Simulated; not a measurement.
# Mn2Bi4Cs4, a composed functional: a self-consistent calculation at fixed positions

Program: an electronic-structure code (development build), plane waves with its own PAW datasets. The cell is a known structure type with other elements put in, at an estimated volume. It was generated, and needn't be a real material.

## Input

Lengths are in Å, energies in eV and positions fractional. Keys for the starting density, mixing and convergence are left out.

```yaml
crystal:
  lattice:
    - [0.0, 0.0, 6.655095]
    - [7.874261, 0.0, 0.0]
    - [3.937131, 7.149506, -3.327547]
  atoms:
    - { symbol: Mn, position: [0.25, 0.0, 0.0] }
    - { symbol: Mn, position: [0.75, 0.0, 0.0] }
    - { symbol: Bi, position: [0.9047, 0.2732, 0.8094] }
    - { symbol: Bi, position: [0.0953, 0.7268, 0.1906] }
    - { symbol: Bi, position: [0.5953, 0.0826, 0.1906] }
    - { symbol: Bi, position: [0.4047, 0.9174, 0.8094] }
    - { symbol: Cs, position: [0.1504, 0.1924, 0.3008] }
    - { symbol: Cs, position: [0.8496, 0.8076, 0.6992] }
    - { symbol: Cs, position: [0.3496, 0.4932, 0.6992] }
    - { symbol: Cs, position: [0.6504, 0.5068, 0.3008] }
kpoints:
  mp_grid: { grid: [3, 3, 3], shift: [0.0, 0.0, 0.5] }
magnetization:
  spin_polarized: false
scf:
  occupations: { method: fermi_dirac }
  lower_state_search: "off"
hamiltonian:
  pseudopotentials: { kind: paw }
  xc: { exchange: { pbe: 0.29, b88: 0.71 }, correlation: pbe }
basis:
  ecutwfc: 420
```

## Result

- Free energy: -80268.0296 eV per cell, -8026.8030 eV per atom (its zero depends on the PAW datasets)
- Energy extrapolated to zero smearing: -80267.8938 eV per cell
- Valence electrons: 126
- k-points at the start of the run: 8
- Spin: not polarised

Electrons near each atom are the smooth valence density's integral over a sphere (radii in Å: Mn 1.40, Bi 1.40, Cs 1.40). The spheres may overlap, only waves up to 11 Å⁻¹ are summed, and the values aren't ionic charges.

| Atom | Electrons |
|---|---|
| Mn 1 | 14.57 |
| Mn 2 | 14.57 |
| Bi 3 | 13.04 |
| Bi 4 | 13.04 |
| Bi 5 | 13.04 |
| Bi 6 | 13.04 |
| Cs 7 | 6.72 |
| Cs 8 | 6.72 |
| Cs 9 | 6.72 |
| Cs 10 | 6.72 |

Long-wave Fourier components of the smooth valence density, as its integral over the cell times exp(-iG·r), in electrons:

| h k l | d, Å | Re | Im |
|---|---|---|---|
| 0 0 1 | 7.149 | 38.4 | 0.00 |
| 0 1 0 | 6.898 | 37.8 | 0.00 |
| 0 1 1 | 6.898 | 37.8 | 0.00 |
| 1 1 -1 | 4.143 | -19.8 | 0.00 |
| 1 1 1 | 4.143 | 19.8 | 0.00 |
| 1 -1 0 | 4.143 | -19.8 | 0.00 |
| 1 -1 -2 | 4.143 | 19.8 | 0.00 |
| 0 1 2 | 4.077 | 30.1 | 0.00 |
| 0 1 -1 | 4.077 | 30.1 | 0.00 |
| 0 2 1 | 3.937 | -8.59 | 0.00 |
| 0 0 2 | 3.575 | -17.9 | 0.00 |
| 0 2 0 | 3.449 | 16.0 | 0.00 |
| 0 2 2 | 3.449 | 16.0 | 0.00 |
| 2 0 -1 | 3.328 | 27.5 | 0.00 |

This state isn't known to be the ground state.
